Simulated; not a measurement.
# Ba2Rh2Sb2, PBE: a self-consistent calculation at fixed positions

Program: an electronic-structure code (development build), plane waves with its own PAW datasets. The cell is a known structure type with other elements put in, then strained and with its atoms displaced. It was generated, and needn't be a real material.

## Input

Lengths are in Å, energies in eV and positions fractional. Keys for the starting density, mixing and convergence are left out.

```yaml
crystal:
  lattice:
    - [2.305703, 3.995915, -0.003671]
    - [-2.300951, 3.993172, 0.001297]
    - [-0.009743, -0.002688, 9.201673]
  atoms:
    - { symbol: Ba, position: [0.979787, 0.003081, 0.985339] }
    - { symbol: Ba, position: [0.046401, 0.970173, 0.491359] }
    - { symbol: Rh, position: [0.339866, 0.341897, 0.245864] }
    - { symbol: Rh, position: [0.63656, 0.672473, 0.745516] }
    - { symbol: Sb, position: [0.336636, 0.336697, 0.758452] }
    - { symbol: Sb, position: [0.644136, 0.662958, 0.250653] }
kpoints:
  mp_grid: { grid: [5, 5, 2], shift: [0.5, 0.0, 0.0] }
magnetization:
  spin_polarized: false
scf:
  occupations: { method: fermi_dirac }
  lower_state_search: "off"
hamiltonian:
  pseudopotentials: { kind: paw }
  xc: pbe
basis:
  ecutwfc: 420
```

## Result

- Free energy: -37677.4316 eV per cell, -6279.5719 eV per atom (its zero depends on the PAW datasets)
- Energy extrapolated to zero smearing: -37677.3343 eV per cell
- Valence electrons: 84
- k-points at the start of the run: 26
- Spin: not polarised

Electrons near each atom are the smooth valence density's integral over a sphere (radii in Å: Ba 1.40, Rh 1.40, Sb 1.40). The spheres may overlap, only waves up to 11 Å⁻¹ are summed, and the values aren't ionic charges.

| Atom | Electrons |
|---|---|
| Ba 1 | 7.40 |
| Ba 2 | 7.40 |
| Rh 3 | 16.21 |
| Rh 4 | 16.22 |
| Sb 5 | 13.27 |
| Sb 6 | 13.26 |

Long-wave Fourier components of the smooth valence density, as its integral over the cell times exp(-iG·r), in electrons:

| h k l | d, Å | Re | Im |
|---|---|---|---|
| 0 0 1 | 9.202 | 0.63 | 0.31 |
| 0 0 2 | 4.601 | -39.1 | 1.61 |
| 1 1 0 | 3.994 | -8.56 | -0.81 |
| 1 0 0 | 3.993 | -17.7 | -2.75 |
| 0 1 0 | 3.989 | -14.1 | 1.46 |
| 1 0 -1 | 3.666 | 3.01 | 1.16 |
| 1 1 -1 | 3.665 | -4.31 | 2.45 |
| 1 1 1 | 3.663 | 3.78 | 1.82 |
| 0 1 1 | 3.662 | -3.92 | -0.87 |
| 1 0 1 | 3.660 | -3.11 | 0.63 |
| 0 1 -1 | 3.658 | 3.50 | -3.22 |
| 0 0 3 | 3.067 | -1.33 | 0.51 |
| 1 0 -2 | 3.019 | 28.8 | -0.15 |
| 1 1 -2 | 3.017 | 23.2 | -0.23 |

This state isn't known to be the ground state.
